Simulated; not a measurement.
# Hg3Tl, HSE06: a self-consistent calculation at fixed positions

Program: an electronic-structure code (development build), plane waves with its own PAW datasets. The cell is strained, with displaced atoms. It was generated, and needn't be a real material.

## Input

Lengths are in Å, energies in eV and positions fractional. Keys for the starting density, mixing and convergence are left out.

```yaml
crystal:
  lattice:
    - [4.639236, -0.04392, 0.016886]
    - [-0.04392, 4.613069, -0.011408]
    - [0.016886, -0.011408, 4.714314]
  atoms:
    - { symbol: Hg, position: [0.031689, 0.516673, 0.540134] }
    - { symbol: Hg, position: [0.470594, 0.965216, 0.491463] }
    - { symbol: Hg, position: [0.485855, 0.528427, 0.025553] }
    - { symbol: Tl, position: [0.985831, 0.028076, 0.008494] }
kpoints:
  mp_grid: { grid: [2, 2, 2], shift: [0, 0, 0] }
magnetization:
  spin_polarized: false
scf:
  occupations: { method: fermi_dirac, width: 0.0178 }
hamiltonian:
  pseudopotentials: { kind: paw }
  xc: hse06
basis:
  ecutwfc: 420
```

## Result

The hybrid ran on the mesh above. Its free energy and density were then corrected to a 4×4×4 mesh, by adding the change that a PBE run showed between the two meshes.

- Free energy: -52897.5278 eV per cell, -13224.3820 eV per atom (its zero depends on the PAW datasets)
- Valence electrons: 73
- k-points at the start of the run: 8
- Spin: not polarised

Electrons near each atom are the smooth valence density's integral over a sphere (radii in Å: Hg 1.40, Tl 1.40). The spheres may overlap, only waves up to 11 Å⁻¹ are summed, and the values aren't ionic charges.

| Atom | Electrons |
|---|---|
| Hg 1 | 18.57 |
| Hg 2 | 18.53 |
| Hg 3 | 18.57 |
| Tl 4 | 11.25 |

Long-wave Fourier components of the smooth valence density, as its integral over the cell times exp(-iG·r), in electrons:

| h k l | d, Å | Re | Im |
|---|---|---|---|
| 0 0 1 | 4.714 | -6.21 | 0.07 |
| 1 0 0 | 4.638 | -6.51 | -6.73 |
| 0 1 0 | 4.612 | -6.73 | 6.35 |
| 1 0 1 | 3.318 | -4.90 | 10.3 |
| 0 1 -1 | 3.305 | -5.89 | -0.89 |
| 1 -1 0 | 3.302 | -6.53 | 7.27 |
| 1 0 -1 | 3.295 | -5.66 | -1.22 |
| 0 1 1 | 3.289 | -5.63 | -5.57 |
| 1 1 0 | 3.240 | -4.20 | -3.08 |
| 1 -1 1 | 2.716 | 39.6 | -1.14 |
| 1 -1 -1 | 2.694 | 38.6 | 7.42 |
| 1 1 1 | 2.672 | 36.5 | -4.61 |
| 1 1 -1 | 2.668 | 39.0 | 3.86 |
| 0 0 2 | 2.357 | 32.7 | -7.31 |

This state isn't known to be the ground state.
